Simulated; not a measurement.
# Sb4Th2, a composed functional: a self-consistent calculation at fixed positions

Program: an electronic-structure code (development build), plane waves with its own PAW datasets. The cell is a known structure type with other elements put in, at an estimated volume. It was generated, and needn't be a real material.

## Input

Lengths are in Å, energies in eV and positions fractional. Keys for the starting density, mixing and convergence are left out.

```yaml
crystal:
  lattice:
    - [4.3045, 0.0, 0.0]
    - [0.0, 4.3045, 0.0]
    - [0.0, 0.0, 9.033551]
  atoms:
    - { symbol: Sb, position: [0.0, 0.0, 0.0] }
    - { symbol: Sb, position: [0.5, 0.5, 0.0] }
    - { symbol: Sb, position: [0.5, 0.0, 0.64] }
    - { symbol: Sb, position: [0.0, 0.5, 0.36] }
    - { symbol: Th, position: [0.5, 0.0, 0.28] }
    - { symbol: Th, position: [0.0, 0.5, 0.72] }
kpoints:
  mp_grid: { grid: [4, 4, 2], shift: [0.0, 0.0, 0.5] }
magnetization:
  spin_polarized: false
scf:
  occupations: { method: fermi_dirac, width: 0.0196 }
  lower_state_search: "off"
hamiltonian:
  pseudopotentials: { kind: paw }
  xc: { exchange: { rpbe: 0.27, pbe: 0.73 }, correlation: lda }
basis:
  ecutwfc: 420
```

## Result

- Free energy: -52872.6480 eV per cell, -8812.1080 eV per atom (its zero depends on the PAW datasets)
- Energy extrapolated to zero smearing: -52872.6464 eV per cell
- Valence electrons: 84
- k-points at the start of the run: 6
- Spin: not polarised

Electrons near each atom are the smooth valence density's integral over a sphere (radii in Å: Sb 1.40, Th 1.40). The spheres may overlap, only waves up to 11 Å⁻¹ are summed, and the values aren't ionic charges.

| Atom | Electrons |
|---|---|
| Sb 1 | 13.25 |
| Sb 2 | 13.25 |
| Sb 3 | 13.39 |
| Sb 4 | 13.39 |
| Th 5 | 8.61 |
| Th 6 | 8.61 |

Long-wave Fourier components of the smooth valence density, as its integral over the cell times exp(-iG·r), in electrons:

| h k l | d, Å | Re | Im |
|---|---|---|---|
| 0 0 1 | 9.034 | 6.16 | 0.00 |
| 0 0 2 | 4.517 | 5.70 | 0.00 |
| 0 1 1 | 3.886 | 0.00 | 5.12 |
| 0 1 -1 | 3.886 | 0.00 | -5.12 |
| 1 0 1 | 3.886 | 0.00 | -5.12 |
| 1 0 -1 | 3.886 | 0.00 | 5.12 |
| 0 1 2 | 3.116 | 0.00 | -15.2 |
| 0 1 -2 | 3.116 | 0.00 | 15.2 |
| 1 0 2 | 3.116 | 0.00 | 15.2 |
| 1 0 -2 | 3.116 | 0.00 | -15.2 |
| 1 1 0 | 3.044 | -7.80 | 0.00 |
| 1 -1 0 | 3.044 | -7.80 | 0.00 |
| 0 0 3 | 3.011 | 37.6 | 0.00 |
| 1 1 1 | 2.884 | 29.6 | 0.00 |

This state isn't known to be the ground state.
